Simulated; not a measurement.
# Zr2Ni4, r2SCAN +U: a self-consistent calculation at fixed positions

Program: an electronic-structure code (development build), plane waves with its own PAW datasets. The cell is a slab in vacuum. It was generated, and needn't be a real material.

## Input

Lengths are in Å, energies in eV and positions fractional. Keys for the starting density, mixing and convergence are left out.

```yaml
crystal:
  lattice:
    - [4.793856, 0.0, 0.0]
    - [2.415324, 4.18301, 0.0]
    - [0.0, 0.0, 11.470599]
  atoms:
    - { symbol: Zr, position: [0.080717, 0.054609, 0.066567] }
    - { symbol: Zr, position: [0.416877, 0.404376, 0.153527] }
    - { symbol: Ni, position: [0.92624, 0.894215, 0.280132] }
    - { symbol: Ni, position: [0.926387, 0.406714, 0.282888] }
    - { symbol: Ni, position: [0.421056, 0.899502, 0.277205] }
    - { symbol: Ni, position: [0.73169, 0.73331, 0.105062] }
kpoints:
  mp_grid: { grid: [4, 4, 1], shift: [0.0, 0.5, 0.0] }
magnetization:
  spin_polarized: false
scf:
  occupations: { method: cold, width: 0.0767 }
  lower_state_search: "off"
hamiltonian:
  pseudopotentials: { kind: paw }
  xc: r2scan
  hubbard:
    projectors: all-electron-ortho-atomic
    sites: [{ species: Ni, l: d, u_eff: 6.71 }]
basis:
  ecutwfc: 500
```

## Result

- Free energy: -31755.3829 eV per cell, -5292.5638 eV per atom (its zero depends on the PAW datasets)
- Energy extrapolated to zero smearing: -31755.3812 eV per cell
- Valence electrons: 96
- k-points at the start of the run: 8
- Spin: not polarised

Electrons near each atom are the smooth valence density's integral over a sphere (radii in Å: Zr 1.40, Ni 1.38). The spheres may overlap, only waves up to 11 Å⁻¹ are summed, and the values aren't ionic charges.

| Atom | Electrons |
|---|---|
| Zr 1 | 9.94 |
| Zr 2 | 9.95 |
| Ni 3 | 17.82 |
| Ni 4 | 17.79 |
| Ni 5 | 17.85 |
| Ni 6 | 17.90 |

Eigenvalues of the Hubbard occupation matrices (for one spin):

- Ni 3 3d: 0.88 0.91 0.92 0.92 0.94
- Ni 4 3d: 0.87 0.90 0.92 0.93 0.95
- Ni 5 3d: 0.88 0.90 0.92 0.92 0.94
- Ni 6 3d: 0.87 0.88 0.92 0.93 0.93

Long-wave Fourier components of the smooth valence density, as its integral over the cell times exp(-iG·r), in electrons:

| h k l | d, Å | Re | Im |
|---|---|---|---|
| 0 0 1 | 11.471 | 20.7 | -76.7 |
| 0 0 2 | 5.735 | -39.2 | -14.0 |
| 0 1 0 | 4.183 | 11.0 | 18.6 |
| 1 1 0 | 4.167 | -14.3 | -15.6 |
| 1 0 0 | 4.152 | 12.3 | 14.2 |
| 0 1 1 | 3.930 | 14.4 | -2.57 |
| 0 1 -1 | 3.930 | -14.7 | 14.2 |
| 1 1 1 | 3.917 | -15.9 | 10.3 |
| 1 1 -1 | 3.917 | 7.74 | -13.2 |
| 1 0 1 | 3.904 | 8.55 | -4.67 |
| 1 0 -1 | 3.904 | -13.1 | 15.1 |
| 0 0 3 | 3.824 | 13.1 | 15.4 |
| 0 1 2 | 3.380 | 0.87 | -0.49 |
| 0 1 -2 | 3.380 | -10.8 | -10.6 |

This state isn't known to be the ground state.
